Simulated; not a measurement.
# S4Al2Cu2, PBE: a self-consistent calculation at fixed positions

Program: an electronic-structure code (development build), plane waves with its own PAW datasets. The cell matches entry 1542201 of the Crystallography Open Database, at 0.992 times its volume per atom.

## Input

Lengths are in Å, energies in eV and positions fractional. Keys for the starting density, mixing and convergence are left out.

```yaml
crystal:
  lattice:
    - [0.0, 5.297224, 0.0]
    - [5.297224, 0.0, 0.0]
    - [2.648612, 2.648612, -5.195508]
  atoms:
    - { symbol: S, position: [0.375, 0.395, 0.75] }
    - { symbol: S, position: [0.605, 0.125, 0.25] }
    - { symbol: S, position: [0.875, 0.855, 0.75] }
    - { symbol: S, position: [0.145, 0.625, 0.25] }
    - { symbol: Al, position: [0.5, 0.5, 0.0] }
    - { symbol: Al, position: [0.25, 0.75, 0.5] }
    - { symbol: Cu, position: [0.0, 0.0, 0.0] }
    - { symbol: Cu, position: [0.75, 0.25, 0.5] }
kpoints:
  mp_grid: { grid: [4, 4, 4], shift: [0.0, 0.0, 0.5] }
magnetization:
  spin_polarized: false
scf:
  occupations: { method: fermi_dirac }
  lower_state_search: "off"
hamiltonian:
  pseudopotentials: { kind: paw }
  xc: pbe
basis:
  ecutwfc: 420
```

## Result

- Free energy: -17939.9522 eV per cell, -2242.4940 eV per atom (its zero depends on the PAW datasets)
- Energy extrapolated to zero smearing: -17939.9522 eV per cell
- Valence electrons: 68
- k-points at the start of the run: 11
- Spin: not polarised

Electrons near each atom are the smooth valence density's integral over a sphere (radii in Å: S 1.32, Al 1.40, Cu 1.40). The spheres may overlap, only waves up to 11 Å⁻¹ are summed, and the values aren't ionic charges.

| Atom | Electrons |
|---|---|
| S 1 | 5.59 |
| S 2 | 5.59 |
| S 3 | 5.59 |
| S 4 | 5.59 |
| Al 5 | 2.71 |
| Al 6 | 2.71 |
| Cu 7 | 18.68 |
| Cu 8 | 18.68 |

Long-wave Fourier components of the smooth valence density, as its integral over the cell times exp(-iG·r), in electrons:

| h k l | d, Å | Re | Im |
|---|---|---|---|
| 0 1 0 | 4.719 | 14.6 | -14.6 |
| 0 1 1 | 4.719 | 14.6 | 14.6 |
| 1 0 0 | 4.719 | 14.6 | 14.6 |
| 1 0 1 | 4.719 | 14.6 | -14.6 |
| 1 1 0 | 3.038 | 30.3 | 10.8 |
| 1 1 2 | 3.038 | 30.3 | -10.8 |
| 1 -1 1 | 3.038 | 30.3 | 10.8 |
| 1 -1 -1 | 3.038 | 30.3 | -10.8 |
| 0 1 2 | 2.899 | 14.5 | -14.5 |
| 0 1 -1 | 2.899 | 14.5 | 14.5 |
| 1 0 2 | 2.899 | 14.5 | 14.5 |
| 1 0 -1 | 2.899 | 14.5 | -14.5 |
| 0 2 1 | 2.649 | 19.8 | 0.00 |
| 2 0 1 | 2.649 | 19.8 | 0.00 |

This state isn't known to be the ground state.
